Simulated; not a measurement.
# MnPb, a composed functional +U: a self-consistent calculation at fixed positions

Program: an electronic-structure code (development build), plane waves with its own PAW datasets. The cell is a known structure type with other elements put in, then strained and with its atoms displaced. It was generated, and needn't be a real material.

## Input

Lengths are in Å, energies in eV and positions fractional. Keys for the starting density, mixing and convergence are left out.

```yaml
crystal:
  lattice:
    - [3.356961, 0.009642, -0.006874]
    - [0.009642, 3.379474, -0.019403]
    - [-0.006874, -0.019403, 3.372892]
  atoms:
    - { symbol: Mn, position: [0.542475, 0.459503, 0.567271] }
    - { symbol: Pb, position: [0.042188, 0.934978, 0.051552] }
kpoints:
  mp_grid: { grid: [5, 5, 5], shift: [0.0, 0.0, 0.5] }
magnetization:
  spin_polarized: false
scf:
  occupations: { method: fermi_dirac }
  lower_state_search: "off"
hamiltonian:
  pseudopotentials: { kind: paw }
  xc:
    exchange: { pbe: { weight: 1.0, kappa: 0.548, mu: 0.1389 } }
    correlation: lyp
  hubbard: { projectors: atomic, sites: [{ species: Mn, l: d, u_eff: 5.18 }] }
basis:
  ecutwfc: 420
```

## Result

- Free energy: -15607.2502 eV per cell, -7803.6251 eV per atom (its zero depends on the PAW datasets)
- Energy extrapolated to zero smearing: -15607.2283 eV per cell
- Valence electrons: 29
- k-points at the start of the run: 63
- Spin: not polarised

Electrons near each atom are the smooth valence density's integral over a sphere (radii in Å: Mn 1.40, Pb 1.40). The spheres may overlap, only waves up to 11 Å⁻¹ are summed, and the values aren't ionic charges.

| Atom | Electrons |
|---|---|
| Mn 1 | 14.28 |
| Pb 2 | 12.24 |

Eigenvalues of the Hubbard occupation matrices (for one spin):

- Mn 1 3d: 0.10 0.11 0.95 0.95 0.96

Long-wave Fourier components of the smooth valence density, as its integral over the cell times exp(-iG·r), in electrons:

| h k l | d, Å | Re | Im |
|---|---|---|---|
| 0 1 0 | 3.379 | -3.04 | 0.55 |
| 0 0 1 | 3.373 | -2.19 | 1.89 |
| 1 0 0 | 3.357 | -2.61 | 0.73 |
| 0 1 -1 | 2.401 | 11.2 | 9.40 |
| 1 1 0 | 2.388 | 14.5 | 0.69 |
| 1 0 -1 | 2.384 | 14.4 | 1.71 |
| 1 -1 0 | 2.375 | 12.1 | -7.90 |
| 1 0 1 | 2.374 | 11.5 | -8.75 |
| 0 1 1 | 2.374 | 14.3 | -1.02 |
| 1 1 -1 | 1.959 | -3.26 | -1.16 |
| 1 -1 1 | 1.946 | -2.20 | 2.67 |
| 1 1 1 | 1.939 | -2.82 | 2.42 |
| 1 -1 -1 | 1.937 | -3.65 | -0.64 |
| 0 2 0 | 1.690 | 7.31 | 5.11 |

A later search on this cell and these settings reached a state 69 meV per atom lower, so the state above isn't the ground state.
